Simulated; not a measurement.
# S2F2Tb2, a composed functional: a self-consistent calculation at fixed positions

Program: an electronic-structure code (development build), plane waves with its own PAW datasets. The cell is a slab in vacuum. It was generated, and needn't be a real material.

## Input

Lengths are in Å, energies in eV and positions fractional. Keys for the starting density, mixing and convergence are left out.

```yaml
crystal:
  lattice:
    - [3.725486, 0.0, 0.0]
    - [0.205095, 6.745479, 0.0]
    - [0.0, 0.0, 15.295881]
  atoms:
    - { symbol: S, position: [0.270087, 0.63391, 0.171114] }
    - { symbol: S, position: [0.769743, 0.32197, 0.064764] }
    - { symbol: F, position: [0.2092, 0.01419, 0.073743] }
    - { symbol: F, position: [0.707531, 0.008293, 0.164849] }
    - { symbol: Tb, position: [0.282102, 0.206751, 0.187013] }
    - { symbol: Tb, position: [0.786973, 0.743109, 0.058546] }
kpoints:
  mp_grid: { grid: [5, 3, 1], shift: [0.0, 0.5, 0.0] }
magnetization:
  spin_polarized: false
scf:
  occupations: { method: fermi_dirac }
  lower_state_search: "off"
hamiltonian:
  pseudopotentials: { kind: paw }
  xc: { exchange: slater, correlation: none }
basis:
  ecutwfc: 420
```

## Result

- Free energy: -22332.5773 eV per cell, -3722.0962 eV per atom (its zero depends on the PAW datasets)
- Energy extrapolated to zero smearing: -22331.7250 eV per cell
- Valence electrons: 64
- k-points at the start of the run: 8
- Spin: not polarised

Electrons near each atom are the smooth valence density's integral over a sphere (radii in Å: S 1.32, F 0.96, Tb 1.40). The spheres may overlap, only waves up to 11 Å⁻¹ are summed, and the values aren't ionic charges.

| Atom | Electrons |
|---|---|
| S 1 | 5.23 |
| S 2 | 5.15 |
| F 3 | 6.67 |
| F 4 | 6.71 |
| Tb 5 | 16.99 |
| Tb 6 | 16.84 |

Long-wave Fourier components of the smooth valence density, as the integral over the cell of the density times exp(-iG·r), in electrons:

| h k l | d, Å | Re | Im |
|---|---|---|---|
| 0 0 1 | 15.296 | 42.4 | -40.3 |
| 0 0 2 | 7.648 | 2.24 | -43.7 |
| 0 1 0 | 6.745 | 11.3 | -1.17 |
| 0 1 1 | 6.172 | -0.72 | -2.75 |
| 0 1 -1 | 6.172 | 14.1 | 14.4 |
| 0 0 3 | 5.099 | -15.9 | -18.7 |
| 0 1 2 | 5.059 | -3.38 | 7.29 |
| 0 1 -2 | 5.059 | -1.21 | 25.9 |
| 0 1 3 | 4.067 | 6.72 | 12.1 |
| 0 1 -3 | 4.067 | -20.3 | 17.9 |
| 0 0 4 | 3.824 | -5.52 | -0.92 |
| 1 0 0 | 3.724 | 0.32 | -0.15 |
| 1 0 1 | 3.618 | -4.01 | 8.39 |
| 1 0 -1 | 3.618 | 9.06 | 3.95 |

This state isn't known to be the ground state. Spin polarisation was switched off, and a magnetic state may lie much lower.
